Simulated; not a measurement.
# AuF5Cu, PBE +U: a self-consistent calculation at fixed positions

Program: an electronic-structure code (development build), plane waves with its own PAW datasets. The cell is strained, with displaced atoms. It was generated, and needn't be a real material.

## Input

Lengths are in Å, energies in eV and positions fractional. Keys for the starting density, mixing and convergence are left out.

```yaml
crystal:
  lattice:
    - [5.508642, -0.04639, 0.106171]
    - [-0.00973, 5.060601, 0.067847]
    - [-0.486129, -1.083804, 3.451188]
  atoms:
    - { symbol: Au, position: [0.997478, 0.996545, 0.012511] }
    - { symbol: F, position: [0.113064, 0.285648, 0.815925] }
    - { symbol: F, position: [0.850237, 0.728869, 0.19939] }
    - { symbol: F, position: [0.48492, 0.501314, 0.486543] }
    - { symbol: F, position: [0.675991, 0.134302, 0.858858] }
    - { symbol: F, position: [0.314263, 0.853544, 0.119008] }
    - { symbol: Cu, position: [0.508096, 0.497281, 0.005804] }
kpoints:
  mp_grid: { grid: [4, 4, 5], shift: [0.5, 0.5, 0.5] }
magnetization:
  spin_polarized: false
scf:
  occupations: { method: fermi_dirac }
  lower_state_search: "off"
hamiltonian:
  pseudopotentials: { kind: paw }
  xc: pbe
  hubbard:
    projectors: all-electron-ortho-atomic
    sites: [{ species: Cu, l: d, u_eff: 4.93 }]
basis:
  ecutwfc: 420
```

## Result

- Free energy: -23809.6135 eV per cell, -3401.3734 eV per atom (its zero depends on the PAW datasets)
- Energy extrapolated to zero smearing: -23809.5899 eV per cell
- Valence electrons: 73
- k-points at the start of the run: 40
- Spin: not polarised

Electrons near each atom are the smooth valence density's integral over a sphere (radii in Å: Au 1.40, F 0.96, Cu 1.40). The spheres may overlap, only waves up to 11 Å⁻¹ are summed, and the values aren't ionic charges.

| Atom | Electrons |
|---|---|
| Au 1 | 18.23 |
| F 2 | 6.67 |
| F 3 | 6.72 |
| F 4 | 6.74 |
| F 5 | 6.67 |
| F 6 | 6.69 |
| Cu 7 | 19.00 |

Eigenvalues of the Hubbard occupation matrices (for one spin):

- Cu 7 3d: 0.70 0.98 0.99 1.00 1.00

Long-wave Fourier components of the smooth valence density, as its integral over the cell times exp(-iG·r), in electrons:

| h k l | d, Å | Re | Im |
|---|---|---|---|
| 1 0 0 | 5.470 | -4.39 | 1.34 |
| 0 1 0 | 4.848 | -2.01 | 0.50 |
| 1 -1 0 | 3.710 | 30.4 | 0.73 |
| 1 1 0 | 3.551 | 29.4 | 0.14 |
| 0 0 1 | 3.474 | 34.2 | -1.70 |
| 0 1 -1 | 3.309 | -9.54 | -0.08 |
| 1 0 -1 | 3.107 | 1.98 | 0.42 |
| 1 1 -1 | 2.943 | 21.8 | 0.32 |
| 1 0 1 | 2.785 | 1.76 | 1.15 |
| 2 0 0 | 2.735 | 22.1 | -0.68 |
| 1 -1 1 | 2.731 | 5.17 | -4.47 |
| 0 1 1 | 2.504 | 18.9 | 0.36 |
| 2 -1 0 | 2.428 | 2.66 | 3.32 |
| 0 2 0 | 2.424 | 16.3 | 1.45 |

This state isn't known to be the ground state.
